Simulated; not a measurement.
# CH4, B3LYP: a self-consistent calculation at fixed positions

Program: an electronic-structure code (development build), plane waves with its own PAW datasets. The system is an isolated atom, molecule or cluster in a periodic box.

## Input

Lengths are in Å, energies in eV and positions fractional. Keys for the starting density, mixing and convergence are left out.

```yaml
crystal:
  lattice:
    - [9.419701, 0.0, 0.0]
    - [0.0, 9.535446, 0.0]
    - [0.0, 0.0, 9.514199]
  atoms:
    - { symbol: C, position: [0.523771803, 0.476826698, 0.517629974] }
    - { symbol: H, position: [0.533774234, 0.58814949, 0.550272523] }
    - { symbol: H, position: [0.583088861, 0.41185051, 0.587229778] }
    - { symbol: H, position: [0.565318224, 0.466387751, 0.412770222] }
    - { symbol: H, position: [0.416911139, 0.447477324, 0.515597443] }
kpoints:
  mp_grid: { grid: [1, 1, 1], shift: [0, 0, 0] }
magnetization:
  spin_polarized: false
scf:
  occupations: { method: fermi_dirac }
hamiltonian:
  pseudopotentials: { kind: paw }
  xc: b3lyp
basis:
  ecutwfc: 420
```

## Result

- Free energy: -317.6958 eV per cell, -63.5392 eV per atom (its zero depends on the PAW datasets)
- Valence electrons: 8
- k-points at the start of the run: 1
- Spin: not polarised

Electrons near each atom are the smooth valence density's integral over a sphere (radii in Å: C 1.06, H 0.66). The spheres may overlap, only waves up to 11 Å⁻¹ are summed, and the values aren't ionic charges.

| Atom | Electrons |
|---|---|
| C 1 | 4.67 |
| H 2 | 0.85 |
| H 3 | 0.91 |
| H 4 | 0.90 |
| H 5 | 0.94 |

Long-wave Fourier components of the smooth valence density, as its integral over the cell times exp(-iG·r), in electrons:

| h k l | d, Å | Re | Im |
|---|---|---|---|
| 0 1 0 | 9.535 | -7.24 | -1.06 |
| 0 0 1 | 9.514 | -7.28 | 0.81 |
| 1 0 0 | 9.420 | -7.23 | 1.14 |
| 0 1 1 | 6.735 | 6.68 | 0.26 |
| 0 1 -1 | 6.735 | 6.51 | 1.60 |
| 1 1 0 | 6.701 | 6.69 | -0.11 |
| 1 -1 0 | 6.701 | 6.41 | -1.91 |
| 1 0 1 | 6.694 | 6.47 | -1.70 |
| 1 0 -1 | 6.694 | 6.71 | -0.25 |
| 1 1 1 | 5.479 | -6.07 | 0.71 |
| 1 1 -1 | 5.479 | -6.10 | -0.58 |
| 1 -1 1 | 5.479 | -5.73 | 2.22 |
| 1 -1 -1 | 5.479 | -6.02 | 1.10 |
| 0 2 0 | 4.768 | 5.34 | 1.77 |

This state isn't known to be the ground state.
